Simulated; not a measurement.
# Pr2O2I2, r2SCAN +U: a self-consistent calculation at fixed positions

Program: an electronic-structure code (development build), plane waves with its own PAW datasets. The cell is strained, with displaced atoms. It was generated, and needn't be a real material.

## Input

Lengths are in Å, energies in eV and positions fractional. Keys for the starting density, mixing and convergence are left out.

```yaml
crystal:
  lattice:
    - [4.156369, 0.04144, -0.010769]
    - [0.04144, 4.138945, -0.000488]
    - [-0.024147, -0.001094, 9.240739]
  atoms:
    - { symbol: Pr, position: [0.050233, 0.487622, 0.119681] }
    - { symbol: Pr, position: [0.492468, 0.998575, 0.882544] }
    - { symbol: O, position: [0.011192, 0.979437, 0.005276] }
    - { symbol: O, position: [0.50696, 0.515677, 0.996193] }
    - { symbol: I, position: [0.034063, 0.489093, 0.661478] }
    - { symbol: I, position: [0.492706, 0.018968, 0.340828] }
kpoints:
  mp_grid: { grid: [4, 4, 2], shift: [0.0, 0.5, 0.0] }
magnetization:
  spin_polarized: false
scf:
  occupations: { method: fermi_dirac }
hamiltonian:
  pseudopotentials: { kind: paw }
  xc: r2scan
  hubbard: { projectors: atomic, sites: [{ species: Pr, l: f, u_eff: 2.74 }] }
basis:
  ecutwfc: 500
```

## Result

- Free energy: -30098.4391 eV per cell, -5016.4065 eV per atom (its zero depends on the PAW datasets)
- Energy extrapolated to zero smearing: -30098.4391 eV per cell
- Valence electrons: 72
- k-points at the start of the run: 16
- Spin: not polarised

Electrons near each atom are the smooth valence density's integral over a sphere (radii in Å: Pr 1.40, O 0.95, I 1.40). The spheres may overlap, only waves up to 11 Å⁻¹ are summed, and the values aren't ionic charges.

| Atom | Electrons |
|---|---|
| Pr 1 | 10.41 |
| Pr 2 | 10.39 |
| O 3 | 5.76 |
| O 4 | 5.77 |
| I 5 | 15.12 |
| I 6 | 15.13 |

Eigenvalues of the Hubbard occupation matrices (for one spin):

- Pr 1 4f: 0.01 0.01 0.02 0.03 0.03 0.04 1.00
- Pr 2 4f: 0.01 0.02 0.02 0.02 0.03 0.04 1.00

Long-wave Fourier components of the smooth valence density, as its integral over the cell times exp(-iG·r), in electrons:

| h k l | d, Å | Re | Im |
|---|---|---|---|
| 0 0 1 | 9.241 | 11.7 | -0.05 |
| 0 0 2 | 4.620 | 0.80 | 0.04 |
| 1 0 0 | 4.156 | -0.66 | -6.31 |
| 0 1 0 | 4.138 | -0.06 | -1.73 |
| 1 0 -1 | 3.797 | -0.43 | -10.7 |
| 1 0 1 | 3.783 | 0.34 | 9.86 |
| 0 1 -1 | 3.777 | 0.88 | 12.8 |
| 0 1 1 | 3.777 | -0.98 | -8.79 |
| 1 0 -2 | 3.098 | 2.75 | 31.4 |
| 0 1 -2 | 3.083 | 0.43 | -27.8 |
| 0 1 2 | 3.082 | 0.43 | 31.5 |
| 1 0 2 | 3.082 | -3.45 | -29.4 |
| 0 0 3 | 3.080 | 22.6 | -0.42 |
| 1 1 0 | 2.962 | -21.6 | 2.78 |

This state isn't known to be the ground state.
